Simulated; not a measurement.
# LuPt2, a composed functional: a self-consistent calculation at fixed positions

Program: an electronic-structure code (development build), plane waves with its own PAW datasets. The cell is a known structure type with other elements put in, then strained and with its atoms displaced. It was generated, and needn't be a real material.

## Input

Lengths are in Å, energies in eV and positions fractional. Keys for the starting density, mixing and convergence are left out.

```yaml
crystal:
  lattice:
    - [0.055098, 4.051701, -0.009935]
    - [4.098867, 0.055098, -0.067978]
    - [2.15698, 2.065091, -4.940397]
  atoms:
    - { symbol: Lu, position: [0.981603, 0.97963, 0.004929] }
    - { symbol: Pt, position: [0.759814, 0.236253, 0.501031] }
    - { symbol: Pt, position: [0.223874, 0.751372, 0.498132] }
kpoints:
  mp_grid: { grid: [3, 3, 3], shift: [0, 0, 0] }
magnetization:
  spin_polarized: false
scf:
  occupations: { method: gaussian, width: 0.1575 }
hamiltonian:
  pseudopotentials: { kind: paw }
  xc: { exchange: pbe, correlation: pbe, exx: { coeff: 0.354 } }
basis:
  ecutwfc: 420
```

## Result

The hybrid ran on the mesh above. Its free energy and density were then corrected to a 5×5×4 mesh, by adding the change that a PBE run showed between the two meshes.

- Free energy: -39774.4792 eV per cell, -13258.1597 eV per atom (its zero depends on the PAW datasets)
- Valence electrons: 61
- k-points at the start of the run: 14
- Spin: not polarised

Electrons near each atom are the smooth valence density's integral over a sphere (radii in Å: Lu 1.40, Pt 1.40). The spheres may overlap, only waves up to 11 Å⁻¹ are summed, and the values aren't ionic charges.

| Atom | Electrons |
|---|---|
| Lu 1 | 22.50 |
| Pt 2 | 16.84 |
| Pt 3 | 16.84 |

Long-wave Fourier components of the smooth valence density, as its integral over the cell times exp(-iG·r), in electrons:

| h k l | d, Å | Re | Im |
|---|---|---|---|
| 0 0 1 | 4.899 | -8.78 | -0.74 |
| 0 1 1 | 3.824 | 18.1 | 1.81 |
| 1 0 1 | 3.749 | 15.8 | 1.43 |
| 1 0 0 | 3.738 | 21.8 | 2.34 |
| 0 1 0 | 3.736 | 20.0 | 2.47 |
| 1 1 1 | 2.920 | -4.46 | 1.63 |
| 1 -1 0 | 2.842 | -3.66 | -0.46 |
| 0 1 2 | 2.596 | 16.1 | 1.05 |
| 1 0 2 | 2.548 | 17.7 | 0.96 |
| 1 1 2 | 2.538 | 33.2 | 4.51 |
| 1 0 -1 | 2.537 | 13.3 | 2.15 |
| 0 1 -1 | 2.514 | 14.0 | 2.37 |
| 1 -1 -1 | 2.480 | 32.6 | 0.44 |
| 1 1 0 | 2.479 | 32.2 | 5.24 |

This state isn't known to be the ground state.
